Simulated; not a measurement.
# NiO3, PBE: a self-consistent calculation at fixed positions

Program: an electronic-structure code (development build), plane waves with its own PAW datasets. The system is an isolated atom, molecule or cluster in a periodic box.

## Input

Lengths are in Å, energies in eV and positions fractional. Keys for the starting density, mixing and convergence are left out.

```yaml
crystal:
  lattice:
    - [13.364956, 0.0, 0.0]
    - [0.0, 13.364956, 0.0]
    - [0.0, 0.0, 13.364956]
  atoms:
    - { symbol: Ni, position: [0.5, 0.5, 0.5], spin: 2 }
    - { symbol: O, position: [0.425138818, 0.425138818, 0.425138818] }
    - { symbol: O, position: [0.574861182, 0.574861182, 0.425138818] }
    - { symbol: O, position: [0.574861182, 0.425138818, 0.574861182] }
kpoints:
  mp_grid: { grid: [1, 1, 1], shift: [0.0, 0.0, 0.0] }
magnetization:
  spin_polarized: true
scf:
  occupations: { method: fermi_dirac }
hamiltonian:
  pseudopotentials: { kind: paw }
  xc: pbe
basis:
  ecutwfc: 420
```

## Result

- Free energy: -7531.7648 eV per cell, -1882.9412 eV per atom (its zero depends on the PAW datasets)
- Energy extrapolated to zero smearing: -7531.7418 eV per cell
- Valence electrons: 36
- k-points at the start of the run: 1
- Spin: collinear
- Total spin moment of the cell: about 2.0 μB

Electrons near each atom are the smooth valence density's integral over a sphere (radii in Å: Ni 1.38, O 0.95). The spheres may overlap, only waves up to 11 Å⁻¹ are summed, and the values aren't ionic charges. The spin moments are the program's own, from other spheres that don't overlap.

| Atom | Electrons | Spin moment, μB |
|---|---|---|
| Ni 1 | 18.67 | 0.49 |
| O 2 | 5.34 | 0.42 |
| O 3 | 5.34 | 0.42 |
| O 4 | 5.34 | 0.42 |

Long-wave Fourier components of the smooth valence density, as its integral over the cell times exp(-iG·r), in electrons:

| h k l | d, Å | Re | Im |
|---|---|---|---|
| 0 0 1 | 13.365 | -33.4 | -2.76 |
| 0 1 0 | 13.365 | -33.4 | -2.76 |
| 1 0 0 | 13.365 | -33.4 | 2.76 |
| 0 1 1 | 9.450 | 32.3 | 4.83 |
| 0 1 -1 | 9.450 | 29.9 | 0.00 |
| 1 0 1 | 9.450 | 29.9 | 0.00 |
| 1 0 -1 | 9.450 | 32.3 | -4.83 |
| 1 1 0 | 9.450 | 29.9 | 0.00 |
| 1 -1 0 | 9.450 | 32.3 | -4.83 |
| 1 1 1 | 7.716 | -28.0 | -0.50 |
| 1 1 -1 | 7.716 | -28.0 | 0.50 |
| 1 -1 1 | 7.716 | -28.0 | 0.50 |
| 1 -1 -1 | 7.716 | -32.3 | 7.96 |
| 0 0 2 | 6.683 | 26.5 | 4.64 |

This state isn't known to be the ground state.
